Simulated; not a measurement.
# In2ZnTe4, r2SCAN: a self-consistent calculation at fixed positions

Program: an electronic-structure code (development build), plane waves with its own PAW datasets. The cell matches entry 1537378 of the Crystallography Open Database, at 0.985 times its volume per atom.

## Input

Lengths are in Å, energies in eV and positions fractional. Keys for the starting density, mixing and convergence are left out.

```yaml
crystal:
  lattice:
    - [0.0, 6.090774, 0.0]
    - [6.090774, 0.0, 0.0]
    - [3.045387, 3.045387, -6.088784]
  atoms:
    - { symbol: In, position: [0.5, 0.5, 0.0] }
    - { symbol: In, position: [0.75, 0.25, 0.5] }
    - { symbol: Zn, position: [0.0, 0.0, 0.0] }
    - { symbol: Te, position: [0.375, 0.375, 0.75] }
    - { symbol: Te, position: [0.625, 0.125, 0.25] }
    - { symbol: Te, position: [0.875, 0.875, 0.75] }
    - { symbol: Te, position: [0.125, 0.625, 0.25] }
kpoints:
  mp_grid: { grid: [4, 4, 3], shift: [0.5, 0.5, 0.0] }
magnetization:
  spin_polarized: false
scf:
  occupations: { method: cold, width: 0.1173 }
  lower_state_search: "off"
hamiltonian:
  pseudopotentials: { kind: paw }
  xc: r2scan
basis:
  ecutwfc: 500
```

## Result

- Free energy: -42531.0469 eV per cell, -6075.8638 eV per atom (its zero depends on the PAW datasets)
- Energy extrapolated to zero smearing: -42531.0469 eV per cell
- Valence electrons: 102
- k-points at the start of the run: 24
- Spin: not polarised

Electrons near each atom are the smooth valence density's integral over a sphere (radii in Å: In 1.40, Zn 1.40, Te 1.40). The spheres may overlap, only waves up to 11 Å⁻¹ are summed, and the values aren't ionic charges.

| Atom | Electrons |
|---|---|
| In 1 | 11.67 |
| In 2 | 11.67 |
| Zn 3 | 11.23 |
| Te 4 | 14.29 |
| Te 5 | 14.29 |
| Te 6 | 14.29 |
| Te 7 | 14.29 |

Long-wave Fourier components of the smooth valence density, as its integral over the cell times exp(-iG·r), in electrons:

| h k l | d, Å | Re | Im |
|---|---|---|---|
| 0 0 1 | 6.089 | 10.7 | 0.00 |
| 0 1 0 | 5.447 | -0.12 | -10.6 |
| 1 0 0 | 5.447 | -0.12 | 10.6 |
| 0 1 1 | 5.447 | -0.12 | 10.6 |
| 1 0 1 | 5.447 | -0.12 | -10.6 |
| 1 1 1 | 4.307 | 9.66 | 0.00 |
| 1 -1 0 | 4.307 | 9.66 | 0.00 |
| 1 1 0 | 3.516 | 26.2 | 42.7 |
| 1 -1 1 | 3.516 | 26.2 | 42.7 |
| 1 -1 -1 | 3.516 | 26.2 | -42.7 |
| 1 1 2 | 3.516 | 26.2 | -42.7 |
| 0 1 -1 | 3.378 | 0.68 | 8.13 |
| 1 0 -1 | 3.378 | 0.69 | -8.13 |
| 0 1 2 | 3.378 | 0.68 | -8.13 |

This state isn't known to be the ground state.
